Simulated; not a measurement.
# Tl4S4, r2SCAN: a self-consistent calculation at fixed positions

Program: an electronic-structure code (development build), plane waves with its own PAW datasets. The cell is a known structure type with other elements put in, at an estimated volume, with no exact symmetry. It was generated, and needn't be a real material.

## Input

Lengths are in Å, energies in eV and positions fractional. Keys for the starting density, mixing and convergence are left out.

```yaml
crystal:
  lattice:
    - [-3.78105244, 3.71703025, 3.29816922]
    - [3.74663368, -3.71443928, 3.25579326]
    - [3.80476054, 3.73814739, -3.29520273]
  atoms:
    - { symbol: Tl, position: [0.765769, 0.264958, 0.50465] }
    - { symbol: Tl, position: [0.257883, 0.738625, 0.507718] }
    - { symbol: Tl, position: [0.239915, 0.243825, 0.007498] }
    - { symbol: Tl, position: [0.748314, 0.750949, 0.995798] }
    - { symbol: S, position: [0.687469, 0.204801, 0.865137] }
    - { symbol: S, position: [0.214796, 0.350492, 0.516252] }
    - { symbol: S, position: [0.33116, 0.818962, 0.145899] }
    - { symbol: S, position: [0.805735, 0.669096, 0.478108] }
kpoints:
  mp_grid: { grid: [4, 4, 4], shift: [0.0, 0.0, 0.0] }
magnetization:
  spin_polarized: false
scf:
  occupations: { method: gaussian, width: 0.2383 }
  lower_state_search: "off"
hamiltonian:
  pseudopotentials: { kind: paw }
  xc: r2scan
basis:
  ecutwfc: 500
```

## Result

- Free energy: -49459.3589 eV per cell, -6182.4199 eV per atom (its zero depends on the PAW datasets)
- Energy extrapolated to zero smearing: -49459.3579 eV per cell
- Valence electrons: 76
- k-points at the start of the run: 36
- Spin: not polarised

Electrons near each atom are the smooth valence density's integral over a sphere (radii in Å: Tl 1.40, S 1.32). The spheres may overlap, only waves up to 11 Å⁻¹ are summed, and the values aren't ionic charges.

| Atom | Electrons |
|---|---|
| Tl 1 | 11.39 |
| Tl 2 | 11.44 |
| Tl 3 | 11.22 |
| Tl 4 | 11.22 |
| S 5 | 5.28 |
| S 6 | 5.39 |
| S 7 | 5.28 |
| S 8 | 5.31 |

Long-wave Fourier components of the smooth valence density, as its integral over the cell times exp(-iG·r), in electrons:

| h k l | d, Å | Re | Im |
|---|---|---|---|
| 0 0 1 | 5.322 | -3.17 | 0.21 |
| 1 -1 0 | 5.288 | -2.97 | 1.52 |
| 1 0 -1 | 4.975 | 0.82 | 0.27 |
| 1 0 0 | 4.924 | -0.35 | 0.06 |
| 0 1 0 | 4.924 | -2.84 | 0.10 |
| 0 1 -1 | 4.920 | 2.42 | -0.06 |
| 1 -1 -1 | 3.776 | 24.8 | -0.05 |
| 1 -1 1 | 3.728 | 24.2 | -1.50 |
| 1 1 -1 | 3.277 | -17.8 | -1.72 |
| 1 0 -2 | 3.013 | 9.84 | -0.14 |
| 2 -1 -1 | 3.002 | -6.20 | 0.54 |
| 0 1 1 | 2.991 | 9.17 | -0.74 |
| 0 1 -2 | 2.988 | -6.99 | 0.15 |
| 1 0 1 | 2.979 | -6.28 | 0.54 |

This state isn't known to be the ground state.
